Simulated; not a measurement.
# Li2PbSiS4, r2SCAN: a self-consistent calculation at fixed positions

Program: an electronic-structure code (development build), plane waves with its own PAW datasets. The cell is strained, with displaced atoms. It was generated, and needn't be a real material.

## Input

Lengths are in Å, energies in eV and positions fractional. Keys for the starting density, mixing and convergence are left out.

```yaml
crystal:
  lattice:
    - [-3.384561, 3.303218, 4.063641]
    - [3.260731, -3.299914, 3.95741]
    - [3.370487, 3.28584, -4.06088]
  atoms:
    - { symbol: Li, position: [0.757178, 0.258461, 0.508071] }
    - { symbol: Li, position: [0.265766, 0.781602, 0.503144] }
    - { symbol: Pb, position: [0.460564, 0.482063, 0.029343] }
    - { symbol: Si, position: [0.010007, 0.042394, 0.980554] }
    - { symbol: S, position: [0.368453, 0.373517, 0.413904] }
    - { symbol: S, position: [0.604802, 0.999625, 0.987845] }
    - { symbol: S, position: [0.992668, 0.999179, 0.678483] }
    - { symbol: S, position: [0.065287, 0.665065, 0.013051] }
kpoints:
  mp_grid: { grid: [4, 4, 4], shift: [0.0, 0.0, 0.0] }
magnetization:
  spin_polarized: false
scf:
  occupations: { method: gaussian, width: 0.2638 }
  lower_state_search: "off"
hamiltonian:
  pseudopotentials: { kind: paw }
  xc: r2scan
basis:
  ecutwfc: 500
```

## Result

- Free energy: -16598.8053 eV per cell, -2074.8507 eV per atom (its zero depends on the PAW datasets)
- Energy extrapolated to zero smearing: -16598.8053 eV per cell
- Valence electrons: 48
- k-points at the start of the run: 36
- Spin: not polarised

Electrons near each atom are the smooth valence density's integral over a sphere (radii in Å: Li 1.40, Pb 1.40, Si 1.40, S 1.32). The spheres may overlap, only waves up to 11 Å⁻¹ are summed, and the values aren't ionic charges.

| Atom | Electrons |
|---|---|
| Li 1 | 2.66 |
| Li 2 | 2.78 |
| Pb 3 | 11.79 |
| Si 4 | 4.13 |
| S 5 | 5.34 |
| S 6 | 5.25 |
| S 7 | 5.82 |
| S 8 | 5.31 |

Long-wave Fourier components of the smooth valence density, as its integral over the cell times exp(-iG·r), in electrons:

| h k l | d, Å | Re | Im |
|---|---|---|---|
| 1 0 -1 | 5.189 | -3.59 | -6.29 |
| 1 0 0 | 5.093 | -6.16 | -4.98 |
| 0 1 -1 | 5.089 | -3.99 | -3.53 |
| 0 1 0 | 5.033 | -4.44 | -1.13 |
| 1 -1 0 | 4.683 | 9.48 | 2.02 |
| 0 0 1 | 4.663 | 11.0 | 0.15 |
| 1 1 -1 | 4.009 | -1.53 | 4.21 |
| 1 -1 -1 | 3.314 | 4.25 | 1.63 |
| 1 -1 1 | 3.295 | 3.83 | 1.15 |
| 2 0 -1 | 3.080 | 11.0 | -5.79 |
| 1 1 -2 | 3.073 | 7.95 | 12.1 |
| 0 2 -1 | 3.012 | 10.3 | -5.92 |
| 1 1 0 | 3.009 | 11.7 | 8.68 |
| 2 -1 -1 | 2.808 | -5.54 | -8.39 |

This state isn't known to be the ground state.
